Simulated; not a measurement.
# TiO3Eu, revPBE with spin-orbit coupling: a self-consistent calculation at fixed positions

Program: an electronic-structure code (development build), plane waves with its own PAW datasets. The cell is strained, with displaced atoms. It was generated, and needn't be a real material.

## Input

Lengths are in Å, energies in eV and positions fractional. Keys for the starting density, mixing and convergence are left out.

```yaml
crystal:
  lattice:
    - [3.894057, 0.003886, 0.012626]
    - [0.003886, 3.889588, -0.003802]
    - [0.012626, -0.003802, 3.850877]
  atoms:
    - { symbol: Ti, position: [0.532219, 0.495749, 0.501938], spin: 1, spin_axis: [0.49129, -0.53669, 0.686] }
    - { symbol: O, position: [0.470527, 0.534451, 0.978479] }
    - { symbol: O, position: [0.026011, 0.454684, 0.476899] }
    - { symbol: O, position: [0.473157, 0.967084, 0.496383] }
    - { symbol: Eu, position: [0.005423, 0.010919, 0.040169], spin: 7, spin_axis: [0.49129, -0.53669, 0.686] }
kpoints:
  mp_grid: { grid: [5, 5, 5], shift: [0.5, 0.0, 0.0] }
magnetization:
  noncollinear: true
  spin_orbit: true
scf:
  occupations: { method: fermi_dirac }
hamiltonian:
  pseudopotentials: { kind: paw_fr }
  xc: revpbe
basis:
  ecutwfc: 420
```

## Result

- Free energy: -12999.8946 eV per cell, -2599.9789 eV per atom (its zero depends on the PAW datasets)
- Energy extrapolated to zero smearing: -12999.8530 eV per cell
- Valence electrons: 47
- k-points at the start of the run: 125
- Spin: spinor wavefunctions
- Total spin moment of the cell: about (6.8, -0.1, 0.5) μB

Electrons near each atom are the smooth valence density's integral over a sphere (radii in Å: Ti 1.40, O 0.95, Eu 1.40). The spheres may overlap, only waves up to 11 Å⁻¹ are summed, and the values aren't ionic charges. The spin moments are the program's own, under a smooth weight round each atom that overlaps its neighbours', so an atom can show some of a neighbour's spin and they needn't add up to the total.

| Atom | Electrons | Spin moment (x, y, z), μB |
|---|---|---|
| Ti 1 | 12.27 | 0.09, 0.00, 0.01 |
| O 2 | 5.76 | 0.03, 0.00, 0.00 |
| O 3 | 5.77 | 0.05, 0.00, 0.00 |
| O 4 | 5.77 | 0.03, 0.00, 0.00 |
| Eu 5 | 14.81 | 6.28, -0.08, 0.50 |

Long-wave Fourier components of the smooth valence density, as the integral over the cell of the density times exp(-iG·r), in electrons:

| h k l | d, Å | Re | Im |
|---|---|---|---|
| 1 0 0 | 3.894 | -1.66 | -1.32 |
| 0 1 0 | 3.890 | -1.72 | -0.32 |
| 0 0 1 | 3.851 | -2.28 | -3.00 |
| 1 1 0 | 2.755 | 11.6 | -4.35 |
| 1 -1 0 | 2.749 | 11.4 | 2.48 |
| 1 0 1 | 2.747 | 11.1 | -4.45 |
| 0 1 -1 | 2.739 | 11.6 | 3.19 |
| 0 1 1 | 2.734 | 10.7 | -1.59 |
| 1 0 -1 | 2.729 | 11.2 | 2.38 |
| 1 1 1 | 2.244 | 11.4 | 1.27 |
| 1 -1 1 | 2.244 | 11.6 | 0.49 |
| 1 1 -1 | 2.237 | 11.9 | 2.52 |
| 1 -1 -1 | 2.231 | 11.2 | 1.91 |
| 2 0 0 | 1.947 | 18.3 | -1.10 |

This state isn't known to be the ground state.
